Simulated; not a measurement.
# Hf10Ti2, r2SCAN +U: a self-consistent calculation at fixed positions

Program: an electronic-structure code (development build), plane waves with its own PAW datasets. The cell is a known structure type with other elements put in, at an estimated volume. It was generated, and needn't be a real material.

## Input

Lengths are in Å, energies in eV and positions fractional. Keys for the starting density, mixing and convergence are left out.

```yaml
crystal:
  lattice:
    - [5.424402, 0.0, 0.0]
    - [-2.712201, 4.697673, 0.0]
    - [0.0, 0.0, 9.784243]
  atoms:
    - { symbol: Hf, position: [0.333, 0.333, 0.25] }
    - { symbol: Hf, position: [0.0, 0.333, 0.75] }
    - { symbol: Hf, position: [0.667, 0.0, 0.25] }
    - { symbol: Hf, position: [0.667, 0.667, 0.75] }
    - { symbol: Hf, position: [0.0, 0.667, 0.25] }
    - { symbol: Hf, position: [0.333, 0.0, 0.75] }
    - { symbol: Hf, position: [0.0, 0.0, 0.0] }
    - { symbol: Hf, position: [0.0, 0.0, 0.5] }
    - { symbol: Ti, position: [0.3333, 0.6667, 0.5] }
    - { symbol: Ti, position: [0.6666, 0.3333, 0.0] }
    - { symbol: Hf, position: [0.3333, 0.6667, 0.0] }
    - { symbol: Hf, position: [0.6666, 0.3333, 0.5] }
kpoints:
  mp_grid: { grid: [4, 4, 2], shift: [0.0, 0.0, 0.5] }
magnetization:
  spin_polarized: false
scf:
  occupations: { method: methfessel_paxton, width: 0.0338 }
  lower_state_search: "off"
hamiltonian:
  pseudopotentials: { kind: paw }
  xc: r2scan
  hubbard:
    projectors: all-electron-ortho-atomic
    sites: [{ species: Ti, l: d, u_eff: 5.48 }]
basis:
  ecutwfc: 500
```

## Result

- Free energy: -162328.1566 eV per cell, -13527.3464 eV per atom (its zero depends on the PAW datasets)
- Energy extrapolated to zero smearing: -162328.1559 eV per cell
- Valence electrons: 284
- k-points at the start of the run: 10
- Spin: not polarised

Electrons near each atom are the smooth valence density's integral over a sphere (radii in Å: Hf 1.40, Ti 1.40). The spheres may overlap, only waves up to 11 Å⁻¹ are summed, and the values aren't ionic charges.

| Atom | Electrons |
|---|---|
| Hf 1 | 24.10 |
| Hf 2 | 24.10 |
| Hf 3 | 24.10 |
| Hf 4 | 24.10 |
| Hf 5 | 24.10 |
| Hf 6 | 24.10 |
| Hf 7 | 24.08 |
| Hf 8 | 24.08 |
| Ti 9 | 10.76 |
| Ti 10 | 10.76 |
| Hf 11 | 24.07 |
| Hf 12 | 24.07 |

Eigenvalues of the Hubbard occupation matrices (for one spin):

- Ti 9 3d: 0.09 0.09 0.10 0.51 0.51
- Ti 10 3d: 0.09 0.09 0.10 0.51 0.51

Long-wave Fourier components of the smooth valence density, as its integral over the cell times exp(-iG·r), in electrons:

| h k l | d, Å | Re | Im |
|---|---|---|---|
| 0 0 2 | 4.892 | -24.5 | 0.00 |
| 0 1 0 | 4.698 | 12.3 | 0.00 |
| 1 0 0 | 4.698 | 12.3 | -0.01 |
| 1 -1 0 | 4.698 | 12.3 | -0.01 |
| 0 1 1 | 4.235 | 0.00 | 20.4 |
| 0 1 -1 | 4.235 | 0.00 | 20.4 |
| 1 0 1 | 4.235 | 0.01 | -20.4 |
| 1 0 -1 | 4.235 | 0.01 | -20.4 |
| 1 -1 1 | 4.235 | -0.01 | 20.4 |
| 1 -1 -1 | 4.235 | -0.01 | 20.4 |
| 0 1 2 | 3.388 | 10.7 | 0.00 |
| 0 1 -2 | 3.388 | 10.7 | 0.00 |
| 1 0 2 | 3.388 | 10.7 | -0.01 |
| 1 0 -2 | 3.388 | 10.7 | -0.01 |

A later search on this cell and these settings reached a state 21 meV per atom lower, so the state above isn't the ground state.
